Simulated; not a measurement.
# Ca2F8Ba2, a composed functional: a self-consistent calculation at fixed positions

Program: an electronic-structure code (development build), plane waves with its own PAW datasets. The cell is a known structure type with other elements put in, then strained and with its atoms displaced. It was generated, and needn't be a real material.

## Input

Lengths are in Å, energies in eV and positions fractional. Keys for the starting density, mixing and convergence are left out.

```yaml
crystal:
  lattice:
    - [-0.045764, 6.073186, 0.039903]
    - [6.029186, -0.045764, 0.041345]
    - [2.951918, 2.975306, -5.685863]
  atoms:
    - { symbol: Ca, position: [0.009267, 0.004543, 0.993486] }
    - { symbol: Ca, position: [0.493904, 0.501963, 0.009362] }
    - { symbol: F, position: [0.45399, 0.447535, 0.743303] }
    - { symbol: F, position: [0.558903, 0.188281, 0.246892] }
    - { symbol: F, position: [0.814813, 0.808783, 0.751389] }
    - { symbol: F, position: [0.195094, 0.563259, 0.253488] }
    - { symbol: F, position: [0.935292, 0.30486, 0.750636] }
    - { symbol: F, position: [0.055913, 0.064668, 0.251532] }
    - { symbol: F, position: [0.317891, 0.943358, 0.738686] }
    - { symbol: F, position: [0.691155, 0.704153, 0.249349] }
    - { symbol: Ba, position: [0.756503, 0.251082, 0.495061] }
    - { symbol: Ba, position: [0.259381, 0.762457, 0.491701] }
kpoints:
  mp_grid: { grid: [4, 4, 3], shift: [0.5, 0.0, 0.0] }
magnetization:
  spin_polarized: false
scf:
  occupations: { method: cold, width: 0.0445 }
  lower_state_search: "off"
hamiltonian:
  pseudopotentials: { kind: paw }
  xc: { exchange: r2scan, correlation: pbe }
basis:
  ecutwfc: 500
```

## Result

- Free energy: -22074.8931 eV per cell, -1839.5744 eV per atom (its zero depends on the PAW datasets)
- Energy extrapolated to zero smearing: -22074.8931 eV per cell
- Valence electrons: 96
- k-points at the start of the run: 24
- Spin: not polarised

Electrons near each atom are the smooth valence density's integral over a sphere (radii in Å: Ca 1.40, F 0.96, Ba 1.40). The spheres may overlap, only waves up to 11 Å⁻¹ are summed, and the values aren't ionic charges.

| Atom | Electrons |
|---|---|
| Ca 1 | 8.68 |
| Ca 2 | 8.71 |
| F 3 | 6.77 |
| F 4 | 6.78 |
| F 5 | 6.77 |
| F 6 | 6.79 |
| F 7 | 6.77 |
| F 8 | 6.78 |
| F 9 | 6.78 |
| F 10 | 6.77 |
| Ba 11 | 7.38 |
| Ba 12 | 7.39 |

Long-wave Fourier components of the smooth valence density, as its integral over the cell times exp(-iG·r), in electrons:

| h k l | d, Å | Re | Im |
|---|---|---|---|
| 0 0 1 | 5.726 | 1.16 | -0.71 |
| 1 0 0 | 5.395 | -0.63 | 0.14 |
| 0 1 0 | 5.365 | 1.17 | 0.14 |
| 1 0 1 | 5.335 | -0.51 | 0.60 |
| 0 1 1 | 5.304 | -0.29 | -0.07 |
| 1 -1 0 | 4.311 | 11.0 | 0.81 |
| 1 1 1 | 4.246 | 11.8 | 1.12 |
| 1 -1 1 | 3.445 | 22.5 | 0.35 |
| 1 -1 -1 | 3.443 | 20.0 | 0.08 |
| 1 1 0 | 3.442 | 21.6 | -1.26 |
| 1 1 2 | 3.380 | 19.9 | -0.88 |
| 1 0 -1 | 3.251 | 1.03 | -0.26 |
| 0 1 -1 | 3.245 | -0.47 | -0.36 |
| 1 0 2 | 3.212 | -0.12 | 1.13 |

This state isn't known to be the ground state.
